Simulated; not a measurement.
# Cs2Pt2O2, r2SCAN with spin-orbit coupling: a self-consistent calculation at fixed positions

Program: an electronic-structure code (development build), plane waves with its own PAW datasets. The cell is a known structure type with other elements put in, at an estimated volume. It was generated, and needn't be a real material.

## Input

Lengths are in Å, energies in eV and positions fractional. Keys for the starting density, mixing and convergence are left out.

```yaml
crystal:
  lattice:
    - [5.601351, 0.0, 0.0]
    - [0.0, 4.804121, 0.0]
    - [0.0, 0.0, 6.468022]
  atoms:
    - { symbol: Cs, position: [0.25, 0.5, 0.7107] }
    - { symbol: Cs, position: [0.75, 0.5, 0.2893] }
    - { symbol: Pt, position: [0.0, 0.0, 0.0] }
    - { symbol: Pt, position: [0.5, 0.0, 0.0] }
    - { symbol: O, position: [0.25, 0.0, 0.2907] }
    - { symbol: O, position: [0.75, 0.0, 0.7093] }
kpoints:
  mp_grid: { grid: [3, 4, 3], shift: [0.5, 0.0, 0.0] }
magnetization:
  noncollinear: true
  spin_orbit: true
scf:
  occupations: { method: fermi_dirac }
hamiltonian:
  pseudopotentials: { kind: paw_fr }
  xc: r2scan
basis:
  ecutwfc: 500
```

## Result

- Free energy: -37503.3296 eV per cell, -6250.5549 eV per atom (its zero depends on the PAW datasets)
- Energy extrapolated to zero smearing: -37503.2635 eV per cell
- Valence electrons: 66
- k-points at the start of the run: 12
- Spin: spinor wavefunctions, with every site's spin moment under 0.01 μB

Electrons near each atom are the smooth valence density's integral over a sphere (radii in Å: Cs 1.40, Pt 1.40, O 0.95). The spheres may overlap, only waves up to 11 Å⁻¹ are summed, and the values aren't ionic charges.

| Atom | Electrons |
|---|---|
| Cs 1 | 6.69 |
| Cs 2 | 6.69 |
| Pt 3 | 16.69 |
| Pt 4 | 16.69 |
| O 5 | 5.38 |
| O 6 | 5.38 |

Long-wave Fourier components of the smooth valence density, as its integral over the cell times exp(-iG·r), in electrons:

| h k l | d, Å | Re | Im |
|---|---|---|---|
| 0 0 1 | 6.468 | 25.8 | 0.00 |
| 0 1 0 | 4.804 | 28.9 | 0.00 |
| 1 0 1 | 4.234 | -0.53 | 0.00 |
| 1 0 -1 | 4.234 | 0.53 | 0.00 |
| 0 1 1 | 3.857 | 25.6 | 0.00 |
| 0 1 -1 | 3.857 | 25.6 | 0.00 |
| 0 0 2 | 3.234 | 9.03 | 0.00 |
| 1 1 1 | 3.176 | -15.2 | 0.00 |
| 1 1 -1 | 3.176 | 15.2 | 0.00 |
| 1 -1 1 | 3.176 | -15.2 | 0.00 |
| 1 -1 -1 | 3.176 | 15.2 | 0.00 |
| 1 0 2 | 2.801 | 1.99 | 0.00 |
| 1 0 -2 | 2.801 | -1.99 | 0.00 |
| 2 0 0 | 2.801 | 6.81 | 0.00 |

A later search on this cell and these settings reached a state 2.5 meV per atom lower, so the state above isn't the ground state.
